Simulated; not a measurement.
# RbCdH3, r2SCAN: a self-consistent calculation at fixed positions

Program: an electronic-structure code (development build), plane waves with its own PAW datasets. The cell is a known structure type with other elements put in, at an estimated volume. It was generated, and needn't be a real material.

## Input

Lengths are in Å, energies in eV and positions fractional. Keys for the starting density, mixing and convergence are left out.

```yaml
crystal:
  lattice:
    - [4.306035, 0.0, 0.0]
    - [0.0, 4.306035, 0.0]
    - [0.0, 0.0, 4.306035]
  atoms:
    - { symbol: Rb, position: [0.0, 0.0, 0.0], spin: 0.2 }
    - { symbol: Cd, position: [0.5, 0.5, 0.5], spin: 0.2 }
    - { symbol: H, position: [0.0, 0.5, 0.5], spin: 0.2 }
    - { symbol: H, position: [0.5, 0.0, 0.5], spin: 0.2 }
    - { symbol: H, position: [0.5, 0.5, 0.0], spin: 0.2 }
kpoints:
  mp_grid: { grid: [4, 4, 4], shift: [0.5, 0.5, 0.5] }
magnetization:
  spin_polarized: true
scf:
  occupations: { method: fermi_dirac, width: 0.0343 }
hamiltonian:
  pseudopotentials: { kind: paw }
  xc: r2scan
basis:
  ecutwfc: 500
total_charge: 1.0
```

## Result

- Free energy: -11599.0687 eV per cell, -2319.8137 eV per atom (its zero depends on the PAW datasets)
- Energy extrapolated to zero smearing: -11599.0628 eV per cell
- Valence electrons: 31
- k-points at the start of the run: 4
- Spin: collinear
- Total spin moment of the cell: about 0.2 μB

Electrons near each atom are the smooth valence density's integral over a sphere (radii in Å: Rb 1.40, Cd 1.40, H 0.66). The spheres may overlap, only waves up to 11 Å⁻¹ are summed, and the values aren't ionic charges. The spin moments are the program's own, from other spheres that don't overlap.

| Atom | Electrons | Spin moment, μB |
|---|---|---|
| Rb 1 | 7.42 | 0.00 |
| Cd 2 | 18.47 | 0.02 |
| H 3 | 0.53 | 0.07 |
| H 4 | 0.53 | 0.07 |
| H 5 | 0.53 | 0.07 |

Long-wave Fourier components of the smooth valence density, as its integral over the cell times exp(-iG·r), in electrons:

| h k l | d, Å | Re | Im |
|---|---|---|---|
| 0 0 1 | 4.306 | -11.0 | 0.00 |
| 0 1 0 | 4.306 | -11.0 | 0.00 |
| 1 0 0 | 4.306 | -11.0 | 0.00 |
| 0 1 1 | 3.045 | 17.1 | 0.00 |
| 0 1 -1 | 3.045 | 17.1 | 0.00 |
| 1 0 1 | 3.045 | 17.1 | 0.00 |
| 1 0 -1 | 3.045 | 17.1 | 0.00 |
| 1 1 0 | 3.045 | 17.1 | 0.00 |
| 1 -1 0 | 3.045 | 17.1 | 0.00 |
| 1 1 1 | 2.486 | -6.87 | 0.00 |
| 1 1 -1 | 2.486 | -6.87 | 0.00 |
| 1 -1 1 | 2.486 | -6.87 | 0.00 |
| 1 -1 -1 | 2.486 | -6.87 | 0.00 |
| 0 0 2 | 2.153 | 13.7 | 0.00 |

This state isn't known to be the ground state.
